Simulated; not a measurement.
# Li18Hg18, a composed functional: a self-consistent calculation at fixed positions

Program: an electronic-structure code (development build), plane waves with its own PAW datasets. The cell is a slab in vacuum. It was generated, and needn't be a real material.

## Input

Lengths are in Å, energies in eV and positions fractional. Keys for the starting density, mixing and convergence are left out.

```yaml
crystal:
  lattice:
    - [3.493352, 0.0, 0.0]
    - [-0.007603, 3.430782, 0.0]
    - [0.0, 0.0, 69.702898]
  atoms:
    - { symbol: Li, position: [0.007436, 0.022332, 0.034944] }
    - { symbol: Li, position: [0.035414, 0.014515, 0.08087] }
    - { symbol: Li, position: [0.049459, 0.057908, 0.126491] }
    - { symbol: Li, position: [0.099851, 0.056991, 0.174597] }
    - { symbol: Li, position: [0.123709, 0.057252, 0.220054] }
    - { symbol: Li, position: [0.129709, 0.088366, 0.266725] }
    - { symbol: Li, position: [0.156098, 0.103341, 0.313144] }
    - { symbol: Li, position: [0.166171, 0.126203, 0.359118] }
    - { symbol: Li, position: [0.177372, 0.130265, 0.404145] }
    - { symbol: Li, position: [0.213243, 0.155845, 0.45129] }
    - { symbol: Li, position: [0.238862, 0.14919, 0.498287] }
    - { symbol: Li, position: [0.260915, 0.170896, 0.544132] }
    - { symbol: Li, position: [0.273904, 0.184005, 0.591037] }
    - { symbol: Li, position: [0.293169, 0.212092, 0.636593] }
    - { symbol: Li, position: [0.32596, 0.234287, 0.682418] }
    - { symbol: Li, position: [0.349819, 0.22779, 0.729096] }
    - { symbol: Li, position: [0.366293, 0.268022, 0.77665] }
    - { symbol: Li, position: [0.383283, 0.27603, 0.821896] }
    - { symbol: Hg, position: [0.503213, 0.495081, 0.011186] }
    - { symbol: Hg, position: [0.527045, 0.518249, 0.058552] }
    - { symbol: Hg, position: [0.561458, 0.522539, 0.104484] }
    - { symbol: Hg, position: [0.575239, 0.538828, 0.150251] }
    - { symbol: Hg, position: [0.599023, 0.573301, 0.196536] }
    - { symbol: Hg, position: [0.61952, 0.587249, 0.243512] }
    - { symbol: Hg, position: [0.635389, 0.61268, 0.289184] }
    - { symbol: Hg, position: [0.649031, 0.616832, 0.335851] }
    - { symbol: Hg, position: [0.703875, 0.611497, 0.382633] }
    - { symbol: Hg, position: [0.707867, 0.65233, 0.42813] }
    - { symbol: Hg, position: [0.735985, 0.639651, 0.474659] }
    - { symbol: Hg, position: [0.748913, 0.680916, 0.521311] }
    - { symbol: Hg, position: [0.770906, 0.676264, 0.567683] }
    - { symbol: Hg, position: [0.789539, 0.709004, 0.613424] }
    - { symbol: Hg, position: [0.812974, 0.712838, 0.659878] }
    - { symbol: Hg, position: [0.853416, 0.726014, 0.706146] }
    - { symbol: Hg, position: [0.850163, 0.744673, 0.752537] }
    - { symbol: Hg, position: [0.897182, 0.758356, 0.798221] }
kpoints:
  mp_grid: { grid: [5, 5, 1], shift: [0.0, 0.5, 0.0] }
magnetization:
  spin_polarized: false
scf:
  occupations: { method: gaussian, width: 0.0101 }
  lower_state_search: "off"
hamiltonian:
  pseudopotentials: { kind: paw }
  xc: { exchange: rpw86, correlation: lyp }
basis:
  ecutwfc: 420
```

## Result

- Free energy: -253564.4618 eV per cell, -7043.4573 eV per atom (its zero depends on the PAW datasets)
- Energy extrapolated to zero smearing: -253564.4612 eV per cell
- Valence electrons: 414
- k-points at the start of the run: 13
- Spin: not polarised

Electrons near each atom are the smooth valence density's integral over a sphere (radii in Å: Li 1.40, Hg 1.40). The spheres may overlap, only waves up to 11 Å⁻¹ are summed, and the values aren't ionic charges.

| Atom | Electrons |
|---|---|
| Li 1 | 2.57 |
| Li 2 | 2.64 |
| Li 3 | 2.64 |
| Li 4 | 2.63 |
| Li 5 | 2.61 |
| Li 6 | 2.64 |
| Li 7 | 2.62 |
| Li 8 | 2.62 |
| Li 9 | 2.66 |
| Li 10 | 2.62 |
| Li 11 | 2.62 |
| Li 12 | 2.62 |
| Li 13 | 2.64 |
| Li 14 | 2.62 |
| Li 15 | 2.63 |
| Li 16 | 2.62 |
| Li 17 | 2.65 |
| Li 18 | 2.44 |
| Hg 19 | 18.51 |
| Hg 20 | 18.60 |
| Hg 21 | 18.61 |
| Hg 22 | 18.59 |
| Hg 23 | 18.60 |
| Hg 24 | 18.60 |
| Hg 25 | 18.60 |
| Hg 26 | 18.60 |
| Hg 27 | 18.61 |
| Hg 28 | 18.60 |
| Hg 29 | 18.59 |
| Hg 30 | 18.60 |
| Hg 31 | 18.60 |
| Hg 32 | 18.60 |
| Hg 33 | 18.60 |
| Hg 34 | 18.60 |
| Hg 35 | 18.59 |
| Hg 36 | 18.59 |

Long-wave Fourier components of the smooth valence density, as its integral over the cell times exp(-iG·r), in electrons:

| h k l | d, Å | Re | Im |
|---|---|---|---|
| 0 0 1 | 69.703 | -66.4 | -43.0 |
| 0 0 2 | 34.851 | -27.9 | -63.1 |
| 0 0 3 | 23.234 | 8.64 | -52.8 |
| 0 0 4 | 17.426 | 22.9 | -25.8 |
| 0 0 5 | 13.941 | 16.2 | -3.40 |
| 0 0 6 | 11.617 | -1.46 | 1.23 |
| 0 0 7 | 9.958 | -6.78 | -8.27 |
| 0 0 8 | 8.713 | -0.65 | -19.4 |
| 0 0 9 | 7.745 | 9.98 | -16.6 |
| 0 0 10 | 6.970 | 16.2 | -5.23 |
| 0 0 11 | 6.337 | 8.76 | 2.20 |
| 0 0 12 | 5.809 | 1.12 | -0.69 |
| 0 0 13 | 5.362 | -1.83 | -8.99 |
| 0 0 14 | 4.979 | 5.55 | -12.2 |

This state isn't known to be the ground state.
